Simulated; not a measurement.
# O6Ba2Sb2, a composed functional: a self-consistent calculation at fixed positions

Program: an electronic-structure code (development build), plane waves with its own PAW datasets. The cell is a known structure type with other elements put in, at an estimated volume, with no exact symmetry. It was generated, and needn't be a real material.

## Input

Lengths are in Å, energies in eV and positions fractional. Keys for the starting density, mixing and convergence are left out.

```yaml
crystal:
  lattice:
    - [4.55921357, 0.01366433, -0.01890863]
    - [0.0175286, 5.78365809, -0.01938484]
    - [-2.00161999, -0.02814517, 6.77739633]
  atoms:
    - { symbol: O, position: [0.178806, 0.020022, 0.323414] }
    - { symbol: O, position: [0.806859, 0.507314, 0.688175] }
    - { symbol: O, position: [0.788892, 0.981818, 0.683437] }
    - { symbol: O, position: [0.171639, 0.480171, 0.335219] }
    - { symbol: O, position: [0.657985, 0.239935, 0.10159] }
    - { symbol: O, position: [0.378727, 0.74342, 0.891392] }
    - { symbol: Ba, position: [0.306511, 0.235181, 0.699121] }
    - { symbol: Ba, position: [0.658312, 0.769074, 0.298117] }
    - { symbol: Sb, position: [0.088311, 0.251018, 0.147937] }
    - { symbol: Sb, position: [0.927045, 0.771823, 0.847836] }
kpoints:
  mp_grid: { grid: [4, 3, 3], shift: [0.0, 0.0, 0.5] }
magnetization:
  spin_polarized: false
scf:
  occupations: { method: fermi_dirac }
  lower_state_search: "off"
hamiltonian:
  pseudopotentials: { kind: paw }
  xc: { exchange: { rpbe: 0.66, slater: 0.34 }, correlation: pbe }
basis:
  ecutwfc: 420
```

## Result

- Free energy: -27964.4809 eV per cell, -2796.4481 eV per atom (its zero depends on the PAW datasets)
- Energy extrapolated to zero smearing: -27964.4272 eV per cell
- Valence electrons: 86
- k-points at the start of the run: 19
- Spin: not polarised

Electrons near each atom are the smooth valence density's integral over a sphere (radii in Å: O 0.95, Ba 1.40, Sb 1.40). The spheres may overlap, only waves up to 11 Å⁻¹ are summed, and the values aren't ionic charges.

| Atom | Electrons |
|---|---|
| O 1 | 5.77 |
| O 2 | 5.66 |
| O 3 | 5.88 |
| O 4 | 5.71 |
| O 5 | 5.63 |
| O 6 | 5.56 |
| Ba 7 | 7.37 |
| Ba 8 | 7.36 |
| Sb 9 | 14.18 |
| Sb 10 | 14.27 |

Long-wave Fourier components of the smooth valence density, as its integral over the cell times exp(-iG·r), in electrons:

| h k l | d, Å | Re | Im |
|---|---|---|---|
| 0 0 1 | 6.769 | 9.64 | 0.82 |
| 0 1 0 | 5.784 | 3.19 | -0.70 |
| 0 1 -1 | 4.412 | 16.2 | -0.58 |
| 0 1 1 | 4.383 | -14.6 | 0.42 |
| 1 0 0 | 4.367 | 15.5 | -0.11 |
| 1 0 -1 | 4.271 | 15.8 | 1.29 |
| 1 1 0 | 3.492 | -11.6 | -0.59 |
| 1 -1 0 | 3.479 | 11.5 | 2.83 |
| 1 1 -1 | 3.449 | 18.8 | -0.97 |
| 1 -1 -1 | 3.422 | -16.5 | -0.35 |
| 0 0 2 | 3.385 | -22.3 | 0.98 |
| 1 0 1 | 3.267 | -9.20 | 0.16 |
| 1 0 -2 | 3.149 | -15.8 | -1.56 |
| 0 1 -2 | 2.929 | 25.9 | -0.96 |

This state isn't known to be the ground state.
